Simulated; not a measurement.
# TbSb, BLYP: a self-consistent calculation at fixed positions

Program: an electronic-structure code (development build), plane waves with its own PAW datasets. The cell is a known structure type with other elements put in, at an estimated volume. It was generated, and needn't be a real material.

## Input

Lengths are in Å, energies in eV and positions fractional. Keys for the starting density, mixing and convergence are left out.

```yaml
crystal:
  lattice:
    - [0.0, 3.049798, 3.049798]
    - [3.049798, 0.0, 3.049798]
    - [3.049798, 3.049798, 0.0]
  atoms:
    - { symbol: Tb, position: [0.5, 0.5, 0.5] }
    - { symbol: Sb, position: [0.0, 0.0, 0.0] }
kpoints:
  mp_grid: { grid: [5, 5, 5], shift: [0.0, 0.0, 0.0] }
magnetization:
  spin_polarized: false
scf:
  occupations: { method: fermi_dirac }
  lower_state_search: "off"
hamiltonian:
  pseudopotentials: { kind: paw }
  xc: blyp
basis:
  ecutwfc: 420
```

## Result

- Free energy: -16463.6222 eV per cell, -8231.8111 eV per atom (its zero depends on the PAW datasets)
- Energy extrapolated to zero smearing: -16463.2099 eV per cell
- Valence electrons: 34
- k-points at the start of the run: 10
- Spin: not polarised

Electrons near each atom are the smooth valence density's integral over a sphere (radii in Å: Tb 1.40, Sb 1.40). The spheres may overlap, only waves up to 11 Å⁻¹ are summed, and the values aren't ionic charges.

| Atom | Electrons |
|---|---|
| Tb 1 | 16.90 |
| Sb 2 | 13.38 |

Long-wave Fourier components of the smooth valence density, as its integral over the cell times exp(-iG·r), in electrons:

| h k l | d, Å | Re | Im |
|---|---|---|---|
| 0 0 1 | 3.522 | -2.86 | 0.00 |
| 0 1 0 | 3.522 | -2.86 | 0.00 |
| 1 0 0 | 3.522 | -2.86 | 0.00 |
| 1 1 1 | 3.522 | -2.86 | 0.00 |
| 0 1 1 | 3.050 | 20.8 | 0.00 |
| 1 0 1 | 3.050 | 20.8 | 0.00 |
| 1 1 0 | 3.050 | 20.8 | 0.00 |
| 0 1 -1 | 2.156 | 14.9 | 0.00 |
| 1 0 -1 | 2.156 | 14.9 | 0.00 |
| 1 1 2 | 2.156 | 14.9 | 0.00 |
| 1 2 1 | 2.156 | 14.9 | 0.00 |
| 1 -1 0 | 2.156 | 14.9 | 0.00 |
| 2 1 1 | 2.156 | 14.9 | 0.00 |
| 0 1 2 | 1.839 | -1.68 | 0.00 |

A later search on this cell and these settings reached a state 42 meV per atom lower, so the state above isn't the ground state.
